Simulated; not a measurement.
# Sb2Na6, PBE with spin-orbit coupling: a self-consistent calculation at fixed positions

Program: an electronic-structure code (development build), plane waves with its own PAW datasets. The cell is strained, with displaced atoms. It was generated, and needn't be a real material.

## Input

Lengths are in Å, energies in eV and positions fractional. Keys for the starting density, mixing and convergence are left out.

```yaml
crystal:
  lattice:
    - [5.350814, -0.00927, 0.03954]
    - [-2.683435, 4.577013, -0.019979]
    - [0.070117, -0.000427, 9.338792]
  atoms:
    - { symbol: Sb, position: [0.359532, 0.675381, 0.259322] }
    - { symbol: Sb, position: [0.673001, 0.351765, 0.759697] }
    - { symbol: Na, position: [0.971686, 0.972882, 0.242547] }
    - { symbol: Na, position: [0.005411, 0.975276, 0.735433] }
    - { symbol: Na, position: [0.358592, 0.667801, 0.579143] }
    - { symbol: Na, position: [0.676049, 0.344336, 0.081229] }
    - { symbol: Na, position: [0.340628, 0.695715, 0.902032] }
    - { symbol: Na, position: [0.645619, 0.32571, 0.422256] }
kpoints:
  mp_grid: { grid: [4, 4, 2], shift: [0.0, 0.5, 0.0] }
magnetization:
  noncollinear: true
  spin_orbit: true
scf:
  occupations: { method: fermi_dirac }
hamiltonian:
  pseudopotentials: { kind: paw_fr }
  xc: pbe
basis:
  ecutwfc: 420
```

## Result

- Free energy: -21895.7271 eV per cell, -2736.9659 eV per atom (its zero depends on the PAW datasets)
- Energy extrapolated to zero smearing: -21895.7265 eV per cell
- Valence electrons: 84
- k-points at the start of the run: 16
- Spin: spinor wavefunctions, with every site's spin moment under 0.01 μB

Electrons near each atom are the smooth valence density's integral over a sphere (radii in Å: Sb 1.40, Na 1.40). The spheres may overlap, only waves up to 11 Å⁻¹ are summed, and the values aren't ionic charges.

| Atom | Electrons |
|---|---|
| Sb 1 | 13.16 |
| Sb 2 | 13.17 |
| Na 3 | 8.33 |
| Na 4 | 8.32 |
| Na 5 | 8.28 |
| Na 6 | 8.27 |
| Na 7 | 8.25 |
| Na 8 | 8.26 |

Long-wave Fourier components of the smooth valence density, as its integral over the cell times exp(-iG·r), in electrons:

| h k l | d, Å | Re | Im |
|---|---|---|---|
| 0 0 1 | 9.338 | -0.97 | 0.78 |
| 0 0 2 | 4.669 | -24.0 | 1.39 |
| 1 -1 0 | 4.625 | -9.31 | -1.62 |
| 1 0 0 | 4.611 | -15.0 | 2.97 |
| 0 1 0 | 4.572 | -11.5 | 4.24 |
| 1 -1 1 | 4.166 | 6.82 | -3.24 |
| 1 0 1 | 4.156 | -3.00 | 2.96 |
| 1 -1 -1 | 4.123 | -10.9 | -0.93 |
| 1 0 -1 | 4.114 | 6.32 | 0.54 |
| 0 1 -1 | 4.107 | -5.69 | 0.51 |
| 0 1 1 | 4.106 | 5.97 | -1.88 |
| 1 -1 2 | 3.307 | -11.7 | -4.48 |
| 1 0 2 | 3.302 | -9.05 | -4.48 |
| 0 1 -2 | 3.267 | -9.30 | -2.33 |

This state isn't known to be the ground state.
